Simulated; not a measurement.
# Bi4I4S4, a composed functional: a self-consistent calculation at fixed positions

Program: an electronic-structure code (development build), plane waves with its own PAW datasets. The cell is strained, with displaced atoms. It was generated, and needn't be a real material.

## Input

Lengths are in Å, energies in eV and positions fractional. Keys for the starting density, mixing and convergence are left out.

```yaml
crystal:
  lattice:
    - [8.773561, -0.094984, -0.104527]
    - [-0.113958, 10.367039, 0.085228]
    - [-0.051152, 0.034763, 4.1274]
  atoms:
    - { symbol: Bi, position: [0.136512, 0.121025, 0.227181] }
    - { symbol: Bi, position: [0.864406, 0.866536, 0.748891] }
    - { symbol: Bi, position: [0.59146, 0.386533, 0.202101] }
    - { symbol: Bi, position: [0.410291, 0.602373, 0.73602] }
    - { symbol: I, position: [0.461506, 0.858669, 0.270987] }
    - { symbol: I, position: [0.49936, 0.173756, 0.732853] }
    - { symbol: I, position: [0.995178, 0.689637, 0.223543] }
    - { symbol: I, position: [0.065609, 0.34796, 0.752534] }
    - { symbol: S, position: [0.867471, 0.051282, 0.253827] }
    - { symbol: S, position: [0.153249, 0.941183, 0.718927] }
    - { symbol: S, position: [0.330842, 0.456129, 0.290023] }
    - { symbol: S, position: [0.639621, 0.524746, 0.788169] }
kpoints:
  mp_grid: { grid: [2, 2, 4], shift: [0.5, 0.0, 0.5] }
magnetization:
  spin_polarized: false
scf:
  occupations: { method: methfessel_paxton, width: 0.2668 }
  lower_state_search: "off"
hamiltonian:
  pseudopotentials: { kind: paw }
  xc: { exchange: r2scan, correlation: pbe }
basis:
  ecutwfc: 500
```

## Result

- Free energy: -83373.2269 eV per cell, -6947.7689 eV per atom (its zero depends on the PAW datasets)
- Energy extrapolated to zero smearing: -83373.2269 eV per cell
- Valence electrons: 152
- k-points at the start of the run: 8
- Spin: not polarised

Electrons near each atom are the smooth valence density's integral over a sphere (radii in Å: Bi 1.40, I 1.40, S 1.32). The spheres may overlap, only waves up to 11 Å⁻¹ are summed, and the values aren't ionic charges.

| Atom | Electrons |
|---|---|
| Bi 1 | 12.65 |
| Bi 2 | 12.61 |
| Bi 3 | 12.93 |
| Bi 4 | 12.96 |
| I 5 | 15.07 |
| I 6 | 15.10 |
| I 7 | 15.13 |
| I 8 | 15.11 |
| S 9 | 5.36 |
| S 10 | 5.29 |
| S 11 | 5.48 |
| S 12 | 5.86 |

Long-wave Fourier components of the smooth valence density, as its integral over the cell times exp(-iG·r), in electrons:

| h k l | d, Å | Re | Im |
|---|---|---|---|
| 0 1 0 | 10.364 | -0.21 | -0.41 |
| 1 0 0 | 8.770 | -5.21 | -10.7 |
| 1 -1 0 | 6.767 | 17.0 | -5.06 |
| 1 1 0 | 6.625 | 3.28 | 6.56 |
| 0 2 0 | 5.182 | -6.26 | 7.56 |
| 1 -2 0 | 4.504 | 4.12 | 0.04 |
| 1 2 0 | 4.420 | -19.6 | 0.09 |
| 2 0 0 | 4.385 | 47.7 | -2.94 |
| 0 0 1 | 4.126 | 1.92 | 0.67 |
| 2 -1 0 | 4.070 | 30.2 | 6.47 |
| 2 1 0 | 4.008 | -38.5 | 10.7 |
| 0 1 1 | 3.855 | 7.70 | -7.62 |
| 0 1 -1 | 3.812 | -15.1 | 4.49 |
| 1 0 -1 | 3.769 | 5.61 | 5.61 |

This state isn't known to be the ground state.
